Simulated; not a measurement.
# MnH3Yb, PBE +U: a self-consistent calculation at fixed positions

Program: an electronic-structure code (development build), plane waves with its own PAW datasets. The cell is a known structure type with other elements put in, at an estimated volume. It was generated, and needn't be a real material.

## Input

Lengths are in Å, energies in eV and positions fractional. Keys for the starting density, mixing and convergence are left out.

```yaml
crystal:
  lattice:
    - [3.5935834, 0.0, 0.0]
    - [0.0, 3.5935834, 0.0]
    - [0.0, 0.0, 3.5935834]
  atoms:
    - { symbol: Mn, position: [0.0, 0.0, 0.0], spin: 4.5 }
    - { symbol: H, position: [0.5, 0.0, 0.0], spin: 0.0 }
    - { symbol: H, position: [0.0, 0.5, 0.0], spin: 0.0 }
    - { symbol: H, position: [0.0, 0.0, 0.5], spin: 0.0 }
    - { symbol: Yb, position: [0.5, 0.5, 0.5], spin: 1.0 }
kpoints:
  mp_grid: { grid: [5, 5, 5], shift: [0.0, 0.0, 0.0] }
magnetization:
  spin_polarized: true
scf:
  occupations: { method: fermi_dirac }
hamiltonian:
  pseudopotentials: { kind: paw }
  xc: pbe
  hubbard:
    projectors: all-electron-ortho-atomic
    sites:
      - { species: Mn, l: d, u_eff: 2.58 }
      - { species: Yb, l: f, u_eff: 5.93 }
basis:
  ecutwfc: 420
```

## Result

- Free energy: -17740.6071 eV per cell, -3548.1214 eV per atom (its zero depends on the PAW datasets)
- Energy extrapolated to zero smearing: -17740.5866 eV per cell
- Valence electrons: 42
- k-points at the start of the run: 63 (the crystal's symmetry wasn't imposed)
- Spin: collinear
- Total spin moment of the cell: about 3.5 μB

Electrons near each atom are the smooth valence density's integral over a sphere (radii in Å: Mn 1.40, H 0.66, Yb 1.40). The spheres may overlap, only waves up to 11 Å⁻¹ are summed, and the values aren't ionic charges. The spin moments are the program's own, from other spheres that don't overlap.

| Atom | Electrons | Spin moment, μB |
|---|---|---|
| Mn 1 | 14.76 | 2.62 |
| H 2 | 0.70 | 0.00 |
| H 3 | 0.71 | 0.01 |
| H 4 | 0.70 | 0.00 |
| Yb 5 | 22.22 | 0.03 |

Long-wave Fourier components of the smooth valence density, as its integral over the cell times exp(-iG·r), in electrons:

| h k l | d, Å | Re | Im |
|---|---|---|---|
| 0 0 1 | 3.594 | -5.95 | 0.00 |
| 0 1 0 | 3.594 | -5.80 | 0.00 |
| 1 0 0 | 3.594 | -5.95 | 0.00 |
| 0 1 1 | 2.541 | 23.6 | 0.00 |
| 0 1 -1 | 2.541 | 23.5 | 0.00 |
| 1 0 1 | 2.541 | 23.5 | 0.00 |
| 1 0 -1 | 2.541 | 23.5 | 0.00 |
| 1 1 0 | 2.541 | 23.5 | 0.00 |
| 1 -1 0 | 2.541 | 23.6 | 0.00 |
| 1 1 1 | 2.075 | -6.10 | 0.00 |
| 1 1 -1 | 2.075 | -6.11 | 0.00 |
| 1 -1 1 | 2.075 | -6.10 | 0.00 |
| 1 -1 -1 | 2.075 | -6.09 | 0.00 |
| 0 0 2 | 1.797 | 18.3 | 0.00 |

This state isn't known to be the ground state.
